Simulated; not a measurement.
# GdNi2Ge2, PBE: a self-consistent calculation at fixed positions

Program: an electronic-structure code (development build), plane waves with its own PAW datasets. The cell is a known structure type with other elements put in, then strained and with its atoms displaced. It was generated, and needn't be a real material.

## Input

Lengths are in Å, energies in eV and positions fractional. Keys for the starting density, mixing and convergence are left out.

```yaml
crystal:
  lattice:
    - [0.038889, 4.111375, -0.032026]
    - [4.011494, 0.038889, -0.143358]
    - [2.203886, 2.115053, -5.16489]
  atoms:
    - { symbol: Gd, position: [0.992485, 0.015084, 0.004773] }
    - { symbol: Ni, position: [0.728624, 0.217743, 0.553967] }
    - { symbol: Ni, position: [0.253086, 0.72349, 0.505] }
    - { symbol: Ge, position: [0.347633, 0.38115, 0.224729] }
    - { symbol: Ge, position: [0.643925, 0.679513, 0.714451] }
kpoints:
  mp_grid: { grid: [5, 5, 4], shift: [0.5, 0.5, 0.5] }
magnetization:
  spin_polarized: false
scf:
  occupations: { method: fermi_dirac }
  lower_state_search: "off"
hamiltonian:
  pseudopotentials: { kind: paw }
  xc: pbe
basis:
  ecutwfc: 420
```

## Result

- Free energy: -29596.6822 eV per cell, -5919.3364 eV per atom (its zero depends on the PAW datasets)
- Energy extrapolated to zero smearing: -29596.2257 eV per cell
- Valence electrons: 82
- k-points at the start of the run: 50
- Spin: not polarised

Electrons near each atom are the smooth valence density's integral over a sphere (radii in Å: Gd 1.40, Ni 1.38, Ge 1.40). The spheres may overlap, only waves up to 11 Å⁻¹ are summed, and the values aren't ionic charges.

| Atom | Electrons |
|---|---|
| Gd 1 | 15.88 |
| Ni 2 | 18.05 |
| Ni 3 | 17.75 |
| Ge 4 | 13.09 |
| Ge 5 | 13.73 |

Long-wave Fourier components of the smooth valence density, as its integral over the cell times exp(-iG·r), in electrons:

| h k l | d, Å | Re | Im |
|---|---|---|---|
| 0 0 1 | 5.067 | -17.8 | 5.32 |
| 1 0 1 | 3.829 | -6.46 | -3.19 |
| 0 1 1 | 3.817 | -0.66 | -1.56 |
| 1 0 0 | 3.790 | -2.84 | 0.10 |
| 0 1 0 | 3.637 | 0.26 | 1.33 |
| 1 1 1 | 2.895 | 1.70 | -1.85 |
| 1 -1 0 | 2.842 | 1.88 | 8.86 |
| 0 1 2 | 2.677 | 13.5 | 2.09 |
| 1 0 2 | 2.629 | 25.4 | 2.66 |
| 1 0 -1 | 2.591 | 29.1 | -0.29 |
| 1 1 2 | 2.583 | 37.4 | -3.23 |
| 0 0 2 | 2.534 | 14.7 | -15.7 |
| 1 -1 -1 | 2.522 | 32.5 | 2.88 |
| 0 1 -1 | 2.496 | 18.0 | -7.43 |

This state isn't known to be the ground state.
